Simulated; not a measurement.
# Sr2CuO3, PBE with spin-orbit coupling: a self-consistent calculation at fixed positions

Program: an electronic-structure code (development build), plane waves with its own PAW datasets. The cell is a known structure type with other elements put in, at an estimated volume. It was generated, and needn't be a real material.

## Input

Lengths are in Å, energies in eV and positions fractional. Keys for the starting density, mixing and convergence are left out.

```yaml
crystal:
  lattice:
    - [0.0, 3.487814, 0.0]
    - [3.90706, 0.0, 0.0]
    - [1.95353, 1.743907, -6.318219]
  atoms:
    - { symbol: Sr, position: [0.355, 0.355, 0.29] }
    - { symbol: Sr, position: [0.645, 0.645, 0.71] }
    - { symbol: Cu, position: [0.0, 0.0, 0.0], spin: 1, spin_axis: [0.28563, 0.25498, -0.9238] }
    - { symbol: O, position: [0.0, 0.5, 0.0] }
    - { symbol: O, position: [0.16, 0.16, 0.68] }
    - { symbol: O, position: [0.84, 0.84, 0.32] }
kpoints:
  mp_grid: { grid: [5, 5, 3], shift: [0.5, 0.0, 0.0] }
magnetization:
  noncollinear: true
  spin_orbit: true
scf:
  occupations: { method: gaussian, width: 0.032 }
hamiltonian:
  pseudopotentials: { kind: paw_fr }
  xc: pbe
basis:
  ecutwfc: 420
```

## Result

- Free energy: -15422.4394 eV per cell, -2570.4066 eV per atom (its zero depends on the PAW datasets)
- Energy extrapolated to zero smearing: -15422.4386 eV per cell
- Valence electrons: 57
- k-points at the start of the run: 38
- Spin: spinor wavefunctions
- Total spin moment of the cell: about (0.1, 0.1, -0.2) μB

Electrons near each atom are the smooth valence density's integral over a sphere (radii in Å: Sr 1.40, Cu 1.40, O 0.95). The spheres may overlap, only waves up to 11 Å⁻¹ are summed, and the values aren't ionic charges. The spin moments are the program's own, under a smooth weight round each atom that overlaps its neighbours', so an atom can show some of a neighbour's spin and they needn't add up to the total.

| Atom | Electrons | Spin moment (x, y, z), μB |
|---|---|---|
| Sr 1 | 8.16 | 0.00, 0.00, 0.00 |
| Sr 2 | 8.16 | 0.00, 0.00, 0.00 |
| Cu 3 | 18.97 | 0.04, 0.03, -0.11 |
| O 4 | 5.68 | 0.01, 0.01, -0.04 |
| O 5 | 5.62 | 0.01, 0.01, -0.03 |
| O 6 | 5.62 | 0.01, 0.01, -0.03 |

Long-wave Fourier components of the smooth valence density, as its integral over the cell times exp(-iG·r), in electrons:

| h k l | d, Å | Re | Im |
|---|---|---|---|
| 0 0 1 | 6.318 | 14.4 | 0.00 |
| 0 1 0 | 3.733 | 8.89 | 0.00 |
| 0 1 1 | 3.733 | 8.89 | 0.00 |
| 1 0 0 | 3.362 | 18.7 | 0.00 |
| 1 0 1 | 3.362 | 18.7 | 0.00 |
| 0 0 2 | 3.159 | 4.64 | 0.00 |
| 0 1 2 | 2.865 | 9.10 | 0.00 |
| 0 1 -1 | 2.865 | 9.10 | 0.00 |
| 1 0 2 | 2.686 | 17.0 | 0.00 |
| 1 0 -1 | 2.686 | 17.0 | 0.00 |
| 1 1 1 | 2.602 | 25.3 | 0.00 |
| 1 -1 0 | 2.602 | 25.3 | 0.00 |
| 1 1 0 | 2.406 | 4.18 | 0.00 |
| 1 1 2 | 2.406 | 4.18 | 0.00 |

This state isn't known to be the ground state.
